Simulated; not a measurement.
# ScCe7O16, r2SCAN: a self-consistent calculation at fixed positions

Program: an electronic-structure code (development build), plane waves with its own PAW datasets. The cell is a crystal's, with a point defect. It was generated, and needn't be a real material.

## Input

Lengths are in Å, energies in eV and positions fractional. Keys for the starting density, mixing and convergence are left out.

```yaml
crystal:
  lattice:
    - [0.0, 5.47586544, 5.47586544]
    - [5.47586544, 0.0, 5.47586544]
    - [5.47586544, 5.47586544, 0.0]
  atoms:
    - { symbol: Sc, position: [0.0, 0.0, 0.0] }
    - { symbol: Ce, position: [0.0, 0.0, 0.5] }
    - { symbol: Ce, position: [0.0, 0.5, 0.0] }
    - { symbol: Ce, position: [0.0, 0.5, 0.5] }
    - { symbol: Ce, position: [0.5, 0.0, 0.0] }
    - { symbol: Ce, position: [0.5, 0.0, 0.5] }
    - { symbol: Ce, position: [0.5, 0.5, 0.0] }
    - { symbol: Ce, position: [0.5, 0.5, 0.5] }
    - { symbol: O, position: [0.12800765, 0.12800765, 0.12800765], spin: 0.125 }
    - { symbol: O, position: [0.12800765, 0.12800765, 0.615977051], spin: 0.125 }
    - { symbol: O, position: [0.12800765, 0.615977051, 0.12800765], spin: 0.125 }
    - { symbol: O, position: [0.125, 0.625, 0.625] }
    - { symbol: O, position: [0.615977051, 0.12800765, 0.12800765], spin: 0.125 }
    - { symbol: O, position: [0.625, 0.125, 0.625] }
    - { symbol: O, position: [0.625, 0.625, 0.125] }
    - { symbol: O, position: [0.625, 0.625, 0.625] }
    - { symbol: O, position: [0.375, 0.375, 0.375] }
    - { symbol: O, position: [0.375, 0.375, 0.875] }
    - { symbol: O, position: [0.375, 0.875, 0.375] }
    - { symbol: O, position: [0.384022949, 0.87199235, 0.87199235], spin: 0.125 }
    - { symbol: O, position: [0.875, 0.375, 0.375] }
    - { symbol: O, position: [0.87199235, 0.384022949, 0.87199235], spin: 0.125 }
    - { symbol: O, position: [0.87199235, 0.87199235, 0.384022949], spin: 0.125 }
    - { symbol: O, position: [0.87199235, 0.87199235, 0.87199235], spin: 0.125 }
kpoints:
  mp_grid: { grid: [3, 3, 3], shift: [0.0, 0.0, 0.0] }
magnetization:
  spin_polarized: true
scf:
  occupations: { method: gaussian, width: 0.0457 }
hamiltonian:
  pseudopotentials: { kind: paw }
  xc: r2scan
basis:
  ecutwfc: 500
```

## Result

- Free energy: -57409.0929 eV per cell, -2392.0455 eV per atom (its zero depends on the PAW datasets)
- Energy extrapolated to zero smearing: -57409.0819 eV per cell
- Valence electrons: 191
- k-points at the start of the run: 4
- Spin: collinear
- Total spin moment of the cell: about 1.0 μB

Electrons near each atom are the smooth valence density's integral over a sphere (radii in Å: Sc 1.40, Ce 1.40, O 0.95). The spheres may overlap, only waves up to 11 Å⁻¹ are summed, and the values aren't ionic charges. The spin moments are the program's own, from other spheres that don't overlap.

| Atom | Electrons | Spin moment, μB |
|---|---|---|
| Sc 1 | 9.15 | -0.01 |
| Ce 2 | 9.34 | -0.01 |
| Ce 3 | 9.34 | -0.01 |
| Ce 4 | 9.34 | -0.01 |
| Ce 5 | 9.34 | -0.01 |
| Ce 6 | 9.34 | -0.01 |
| Ce 7 | 9.34 | -0.01 |
| Ce 8 | 9.33 | -0.02 |
| O 9 | 5.67 | 0.09 |
| O 10 | 5.67 | 0.09 |
| O 11 | 5.67 | 0.09 |
| O 12 | 5.70 | 0.05 |
| O 13 | 5.67 | 0.09 |
| O 14 | 5.70 | 0.05 |
| O 15 | 5.70 | 0.05 |
| O 16 | 5.70 | 0.05 |
| O 17 | 5.70 | 0.05 |
| O 18 | 5.70 | 0.05 |
| O 19 | 5.70 | 0.05 |
| O 20 | 5.67 | 0.09 |
| O 21 | 5.70 | 0.05 |
| O 22 | 5.67 | 0.09 |
| O 23 | 5.67 | 0.09 |
| O 24 | 5.67 | 0.09 |

Long-wave Fourier components of the smooth valence density, as its integral over the cell times exp(-iG·r), in electrons:

| h k l | d, Å | Re | Im |
|---|---|---|---|
| 0 1 0 | 6.323 | -0.95 | 0.00 |
| 1 0 0 | 6.323 | -0.95 | 0.00 |
| 1 1 1 | 6.323 | -0.95 | 0.00 |
| 0 0 1 | 6.323 | -0.95 | 0.00 |
| 0 1 1 | 5.476 | -1.50 | 0.00 |
| 1 0 1 | 5.476 | -1.50 | 0.00 |
| 1 1 0 | 5.476 | -1.50 | 0.00 |
| 1 -1 0 | 3.872 | 1.05 | 0.00 |
| 1 2 1 | 3.872 | 1.05 | 0.00 |
| 2 1 1 | 3.872 | 1.05 | 0.00 |
| 0 1 -1 | 3.872 | 1.05 | 0.00 |
| 1 0 -1 | 3.872 | 1.05 | 0.00 |
| 1 1 2 | 3.872 | 1.05 | 0.00 |
| 0 2 1 | 3.302 | 1.20 | 0.00 |

This state isn't known to be the ground state. An open f shell has many self-consistent states, and a run often ends in a higher one.
